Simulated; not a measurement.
# Cl6Ti2, r2SCAN with spin-orbit coupling: a self-consistent calculation at fixed positions

Program: an electronic-structure code (development build), plane waves with its own PAW datasets. The cell is strained, with displaced atoms. It was generated, and needn't be a real material.

## Input

Lengths are in Å, energies in eV and positions fractional. Keys for the starting density, mixing and convergence are left out.

```yaml
crystal:
  lattice:
    - [3.052407, 5.451476, 0.052433]
    - [-3.050105, 5.450147, -0.075998]
    - [0.121628, -3.64684, 5.697304]
  atoms:
    - { symbol: Cl, position: [0.413525, 0.738865, 0.232421] }
    - { symbol: Cl, position: [0.073883, 0.414899, 0.241625] }
    - { symbol: Cl, position: [0.754695, 0.074012, 0.241543] }
    - { symbol: Cl, position: [0.575213, 0.256319, 0.760863] }
    - { symbol: Cl, position: [0.919089, 0.58622, 0.761871] }
    - { symbol: Cl, position: [0.262352, 0.91917, 0.766895] }
    - { symbol: Ti, position: [0.332243, 0.332535, 0.000454], spin: 1, spin_axis: [0.48854, 0.8725, 0.00839] }
    - { symbol: Ti, position: [0.664242, 0.667241, 0.99979], spin: 1, spin_axis: [0.48854, 0.8725, 0.00839] }
kpoints:
  mp_grid: { grid: [4, 4, 3], shift: [0.5, 0.0, 0.0] }
magnetization:
  noncollinear: true
  spin_orbit: true
scf:
  occupations: { method: fermi_dirac }
hamiltonian:
  pseudopotentials: { kind: paw_fr }
  xc: r2scan
basis:
  ecutwfc: 500
```

## Result

- Free energy: -11521.2353 eV per cell, -1440.1544 eV per atom (its zero depends on the PAW datasets)
- Energy extrapolated to zero smearing: -11521.2003 eV per cell
- Valence electrons: 66
- k-points at the start of the run: 48
- Spin: spinor wavefunctions
- Total spin moment of the cell: about (1.0, 1.7, 0.0) μB

Electrons near each atom are the smooth valence density's integral over a sphere (radii in Å: Cl 1.28, Ti 1.40). The spheres may overlap, only waves up to 11 Å⁻¹ are summed, and the values aren't ionic charges. The spin moments are the program's own, under a smooth weight round each atom that overlaps its neighbours', so an atom can show some of a neighbour's spin and they needn't add up to the total.

| Atom | Electrons | Spin moment (x, y, z), μB |
|---|---|---|
| Cl 1 | 6.27 | 0.01, 0.02, 0.00 |
| Cl 2 | 6.23 | 0.00, 0.00, 0.00 |
| Cl 3 | 6.23 | 0.00, 0.00, 0.00 |
| Cl 4 | 6.25 | 0.00, 0.00, 0.00 |
| Cl 5 | 6.24 | 0.01, 0.02, 0.00 |
| Cl 6 | 6.26 | 0.01, 0.02, 0.00 |
| Ti 7 | 10.72 | 0.40, 0.70, 0.01 |
| Ti 8 | 10.74 | 0.39, 0.70, 0.01 |

Long-wave Fourier components of the smooth valence density, as the integral over the cell of the density times exp(-iG·r), in electrons:

| h k l | d, Å | Re | Im |
|---|---|---|---|
| 0 0 1 | 5.686 | 22.6 | -0.04 |
| 1 1 -1 | 5.199 | -9.42 | 0.25 |
| 1 0 0 | 5.133 | -9.76 | -0.20 |
| 0 1 0 | 5.024 | -9.74 | 0.25 |
| 0 1 -1 | 4.596 | -9.10 | 0.35 |
| 1 1 0 | 4.584 | -9.35 | -0.21 |
| 1 0 -1 | 4.447 | -9.76 | 0.37 |
| 1 0 1 | 3.386 | -7.68 | -0.96 |
| 1 1 -2 | 3.366 | -7.44 | 0.19 |
| 0 1 1 | 3.265 | -7.32 | 0.39 |
| 2 1 -1 | 3.123 | 3.46 | 0.09 |
| 1 2 -1 | 3.121 | 3.49 | -0.14 |
| 1 -1 0 | 3.049 | 4.14 | 0.26 |
| 0 1 -2 | 2.925 | -6.94 | -0.33 |

This state isn't known to be the ground state.
